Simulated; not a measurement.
# ZrCs2Cl6, r2SCAN with spin-orbit coupling: a self-consistent calculation at fixed positions

Program: an electronic-structure code (development build), plane waves with its own PAW datasets. The cell is a known structure type with other elements put in, then strained and with its atoms displaced. It was generated, and needn't be a real material.

## Input

Lengths are in Å, energies in eV and positions fractional. Keys for the starting density, mixing and convergence are left out.

```yaml
crystal:
  lattice:
    - [0.007093, 5.129575, 5.1332]
    - [5.153499, 0.0197, 5.120593]
    - [5.166111, 5.129579, 0.007089]
  atoms:
    - { symbol: Zr, position: [0.031426, 0.023407, 0.001848] }
    - { symbol: Cs, position: [0.25903, 0.217889, 0.250404] }
    - { symbol: Cs, position: [0.733333, 0.804013, 0.722894] }
    - { symbol: Cl, position: [0.779533, 0.22798, 0.243649] }
    - { symbol: Cl, position: [0.205632, 0.761762, 0.255768] }
    - { symbol: Cl, position: [0.229733, 0.781184, 0.776968] }
    - { symbol: Cl, position: [0.757371, 0.217181, 0.735128] }
    - { symbol: Cl, position: [0.221777, 0.237653, 0.776905] }
    - { symbol: Cl, position: [0.731779, 0.834011, 0.219114] }
kpoints:
  mp_grid: { grid: [3, 3, 3], shift: [0.5, 0.0, 0.5] }
magnetization:
  noncollinear: true
  spin_orbit: true
scf:
  occupations: { method: fermi_dirac }
hamiltonian:
  pseudopotentials: { kind: paw_fr }
  xc: r2scan
basis:
  ecutwfc: 500
```

## Result

- Free energy: -22053.5401 eV per cell, -2450.3933 eV per atom (its zero depends on the PAW datasets)
- Energy extrapolated to zero smearing: -22053.5401 eV per cell
- Valence electrons: 72
- k-points at the start of the run: 14
- Spin: spinor wavefunctions, with every site's spin moment under 0.01 μB

Electrons near each atom are the smooth valence density's integral over a sphere (radii in Å: Zr 1.40, Cs 1.40, Cl 1.28). The spheres may overlap, only waves up to 11 Å⁻¹ are summed, and the values aren't ionic charges.

| Atom | Electrons |
|---|---|
| Zr 1 | 10.54 |
| Cs 2 | 6.70 |
| Cs 3 | 6.70 |
| Cl 4 | 6.34 |
| Cl 5 | 6.37 |
| Cl 6 | 6.29 |
| Cl 7 | 6.24 |
| Cl 8 | 6.49 |
| Cl 9 | 6.29 |

Long-wave Fourier components of the smooth valence density, as the integral over the cell of the density times exp(-iG·r), in electrons:

| h k l | d, Å | Re | Im |
|---|---|---|---|
| 1 1 1 | 5.940 | 10.2 | -3.36 |
| 1 0 0 | 5.929 | 12.4 | -1.35 |
| 0 0 1 | 5.929 | 11.0 | -0.28 |
| 0 1 0 | 5.910 | 19.9 | -2.28 |
| 0 1 1 | 5.156 | 8.25 | -1.88 |
| 1 1 0 | 5.123 | 8.54 | -0.29 |
| 1 0 1 | 5.120 | 8.13 | -4.08 |
| 1 1 2 | 3.640 | 6.52 | -2.57 |
| 1 0 -1 | 3.636 | 6.65 | -2.53 |
| 1 2 1 | 3.632 | 6.29 | 2.32 |
| 2 1 1 | 3.628 | 5.92 | -8.13 |
| 1 -1 0 | 3.626 | 5.90 | 3.02 |
| 0 1 -1 | 3.615 | 7.01 | -0.28 |
| 1 2 2 | 3.109 | 4.46 | -3.37 |

This state isn't known to be the ground state.
